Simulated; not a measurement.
# La2S4RbK, a composed functional: a self-consistent calculation at fixed positions

Program: an electronic-structure code (development build), plane waves with its own PAW datasets. The cell is a crystal's, with a point defect. It was generated, and needn't be a real material.

## Input

Lengths are in Å, energies in eV and positions fractional. Keys for the starting density, mixing and convergence are left out.

```yaml
crystal:
  lattice:
    - [6.411373, 3.653589, -0.060697]
    - [-2.15689, 3.687825, 0.026998]
    - [2.059112, 1.228287, 7.618044]
  atoms:
    - { symbol: La, position: [0.000577, 0.486322, 0.499171] }
    - { symbol: La, position: [0.503142, 0.987184, 0.498725] }
    - { symbol: S, position: [0.270347, 0.489612, 0.701102] }
    - { symbol: S, position: [0.768159, 0.003721, 0.693481] }
    - { symbol: S, position: [0.23589, 0.986624, 0.31076] }
    - { symbol: S, position: [0.740876, 0.491102, 0.291908] }
    - { symbol: Rb, position: [0.994695, 0.981316, 0.998094] }
    - { symbol: K, position: [0.505507, 0.507428, 0.986063] }
kpoints:
  mp_grid: { grid: [2, 3, 1], shift: [0, 0, 0] }
magnetization:
  spin_polarized: false
scf:
  occupations: { method: fermi_dirac }
hamiltonian:
  pseudopotentials: { kind: paw }
  xc:
    exchange: hjs_pbesol
    correlation: pbesol
    exx: { coeff: 0.25, omega: 0.263 }
basis:
  ecutwfc: 420
```

## Result

The hybrid ran on the mesh above. Its free energy and density were then corrected to a 3×4×3 mesh, by adding the change that a PBEsol run showed between the two meshes.

- Free energy: -20713.6555 eV per cell, -2589.2069 eV per atom (its zero depends on the PAW datasets)
- Valence electrons: 64
- k-points at the start of the run: 4
- Spin: not polarised

Electrons near each atom are the smooth valence density's integral over a sphere (radii in Å: La 1.40, S 1.32, Rb 1.40, K 1.40). The spheres may overlap, only waves up to 11 Å⁻¹ are summed, and the values aren't ionic charges.

| Atom | Electrons |
|---|---|
| La 1 | 8.12 |
| La 2 | 8.12 |
| S 3 | 5.36 |
| S 4 | 5.39 |
| S 5 | 5.38 |
| S 6 | 5.36 |
| Rb 7 | 7.47 |
| K 8 | 7.81 |

Long-wave Fourier components of the smooth valence density, as its integral over the cell times exp(-iG·r), in electrons:

| h k l | d, Å | Re | Im |
|---|---|---|---|
| 0 0 1 | 7.637 | -9.50 | 0.64 |
| 1 0 0 | 7.057 | -0.15 | 0.68 |
| 1 0 1 | 6.157 | -0.11 | -0.06 |
| 1 0 -1 | 4.561 | -0.80 | 1.30 |
| 0 1 0 | 4.272 | -0.60 | 0.70 |
| 1 0 2 | 3.865 | 0.45 | -0.69 |
| 0 0 2 | 3.818 | 10.5 | 1.20 |
| 0 1 1 | 3.748 | -0.90 | 0.60 |
| 0 1 -1 | 3.708 | -1.65 | 1.33 |
| 1 -1 0 | 3.678 | 1.66 | 0.56 |
| 2 0 1 | 3.633 | 2.55 | 0.60 |
| 1 1 0 | 3.631 | 2.35 | -0.41 |
| 2 0 0 | 3.528 | 7.31 | 0.35 |
| 1 -1 1 | 3.514 | 7.48 | 0.19 |

This state isn't known to be the ground state.
